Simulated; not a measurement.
# Ir7Rb3, a composed functional: a self-consistent calculation at fixed positions

Program: an electronic-structure code (development build), plane waves with its own PAW datasets. The cell is a known structure type with other elements put in, at an estimated volume. It was generated, and needn't be a real material.

## Input

Lengths are in Å, energies in eV and positions fractional. Keys for the starting density, mixing and convergence are left out.

```yaml
crystal:
  lattice:
    - [5.290187, 0.0, 0.0]
    - [2.645093, -6.276236, 0.0]
    - [0.0, 0.0, -6.874875]
  atoms:
    - { symbol: Ir, position: [0.1073, 0.7854, 0.8049] }
    - { symbol: Ir, position: [0.8927, 0.2146, 0.8049] }
    - { symbol: Ir, position: [0.8927, 0.2146, 0.1951] }
    - { symbol: Ir, position: [0.1073, 0.7854, 0.1951] }
    - { symbol: Rb, position: [0.6625, 0.675, 0.5] }
    - { symbol: Rb, position: [0.3375, 0.325, 0.5] }
    - { symbol: Rb, position: [0.5, 0.0, 0.0] }
    - { symbol: Ir, position: [0.5, 0.5, 0.0] }
    - { symbol: Ir, position: [0.0, 0.5, 0.0] }
    - { symbol: Ir, position: [0.0, 0.0, 0.5] }
kpoints:
  mp_grid: { grid: [4, 3, 3], shift: [0.0, 0.0, 0.0] }
magnetization:
  spin_polarized: false
scf:
  occupations: { method: fermi_dirac }
  lower_state_search: "off"
hamiltonian:
  pseudopotentials: { kind: paw }
  xc: { exchange: r2scan, correlation: pbesol }
basis:
  ecutwfc: 500
```

## Result

- Free energy: -93580.9994 eV per cell, -9358.0999 eV per atom (its zero depends on the PAW datasets)
- Energy extrapolated to zero smearing: -93580.7962 eV per cell
- Valence electrons: 146
- k-points at the start of the run: 14
- Spin: not polarised

Electrons near each atom are the smooth valence density's integral over a sphere (radii in Å: Ir 1.40, Rb 1.40). The spheres may overlap, only waves up to 11 Å⁻¹ are summed, and the values aren't ionic charges.

| Atom | Electrons |
|---|---|
| Ir 1 | 16.03 |
| Ir 2 | 16.03 |
| Ir 3 | 16.03 |
| Ir 4 | 16.03 |
| Rb 5 | 7.53 |
| Rb 6 | 7.53 |
| Rb 7 | 7.59 |
| Ir 8 | 16.05 |
| Ir 9 | 16.05 |
| Ir 10 | 16.17 |

Long-wave Fourier components of the smooth valence density, as its integral over the cell times exp(-iG·r), in electrons:

| h k l | d, Å | Re | Im |
|---|---|---|---|
| 0 0 1 | 6.875 | 28.4 | 0.00 |
| 0 1 0 | 6.276 | -1.09 | 0.00 |
| 1 0 0 | 4.875 | 43.4 | 0.00 |
| 1 1 0 | 4.875 | 43.4 | 0.00 |
| 0 1 1 | 4.635 | -24.3 | 0.00 |
| 0 1 -1 | 4.635 | -24.3 | 0.00 |
| 1 0 1 | 3.977 | 0.86 | 0.00 |
| 1 0 -1 | 3.977 | 0.86 | 0.00 |
| 1 1 1 | 3.977 | 0.86 | 0.00 |
| 1 1 -1 | 3.977 | 0.86 | 0.00 |
| 0 0 2 | 3.437 | 13.6 | 0.00 |
| 1 2 0 | 3.282 | -3.25 | 0.00 |
| 1 -1 0 | 3.282 | -3.26 | 0.00 |
| 0 2 0 | 3.138 | -7.40 | 0.00 |

This state isn't known to be the ground state.
